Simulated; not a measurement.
# Ga2Cr6, PBE: a self-consistent calculation at fixed positions

Program: an electronic-structure code (development build), plane waves with its own PAW datasets. The cell is a known structure type with other elements put in, at an estimated volume. It was generated, and needn't be a real material.

## Input

Lengths are in Å, energies in eV and positions fractional. Keys for the starting density, mixing and convergence are left out.

```yaml
crystal:
  lattice:
    - [4.730656, 0.0, 0.0]
    - [0.0, 4.730656, 0.0]
    - [0.0, 0.0, 4.730656]
  atoms:
    - { symbol: Ga, position: [0.0, 0.0, 0.0] }
    - { symbol: Ga, position: [0.5, 0.5, 0.5] }
    - { symbol: Cr, position: [0.25, 0.0, 0.5] }
    - { symbol: Cr, position: [0.5, 0.75, 0.0] }
    - { symbol: Cr, position: [0.75, 0.0, 0.5] }
    - { symbol: Cr, position: [0.5, 0.25, 0.0] }
    - { symbol: Cr, position: [0.0, 0.5, 0.75] }
    - { symbol: Cr, position: [0.0, 0.5, 0.25] }
kpoints:
  mp_grid: { grid: [4, 4, 4], shift: [0.5, 0.5, 0.5] }
magnetization:
  spin_polarized: false
scf:
  occupations: { method: gaussian, width: 0.0227 }
  lower_state_search: "off"
hamiltonian:
  pseudopotentials: { kind: paw }
  xc: pbe
basis:
  ecutwfc: 420
```

## Result

- Free energy: -27832.3353 eV per cell, -3479.0419 eV per atom (its zero depends on the PAW datasets)
- Energy extrapolated to zero smearing: -27832.3335 eV per cell
- Valence electrons: 110
- k-points at the start of the run: 4
- Spin: not polarised

Electrons near each atom are the smooth valence density's integral over a sphere (radii in Å: Ga 1.40, Cr 1.40). The spheres may overlap, only waves up to 11 Å⁻¹ are summed, and the values aren't ionic charges.

| Atom | Electrons |
|---|---|
| Ga 1 | 12.54 |
| Ga 2 | 12.54 |
| Cr 3 | 13.61 |
| Cr 4 | 13.61 |
| Cr 5 | 13.61 |
| Cr 6 | 13.61 |
| Cr 7 | 13.61 |
| Cr 8 | 13.61 |

Long-wave Fourier components of the smooth valence density, as its integral over the cell times exp(-iG·r), in electrons:

| h k l | d, Å | Re | Im |
|---|---|---|---|
| 0 1 1 | 3.345 | -0.85 | 0.00 |
| 0 1 -1 | 3.345 | -0.85 | 0.00 |
| 1 0 1 | 3.345 | -0.85 | 0.00 |
| 1 0 -1 | 3.345 | -0.85 | 0.00 |
| 1 1 0 | 3.345 | -0.85 | 0.00 |
| 1 -1 0 | 3.345 | -0.85 | 0.00 |
| 0 0 2 | 2.365 | 31.2 | 0.00 |
| 0 2 0 | 2.365 | 31.2 | 0.00 |
| 2 0 0 | 2.365 | 31.2 | 0.00 |
| 0 1 2 | 2.116 | 27.7 | 0.00 |
| 0 1 -2 | 2.116 | 27.7 | 0.00 |
| 0 2 1 | 2.116 | -27.7 | 0.00 |
| 0 2 -1 | 2.116 | -27.7 | 0.00 |
| 1 0 2 | 2.116 | -27.7 | 0.00 |

This state isn't known to be the ground state.
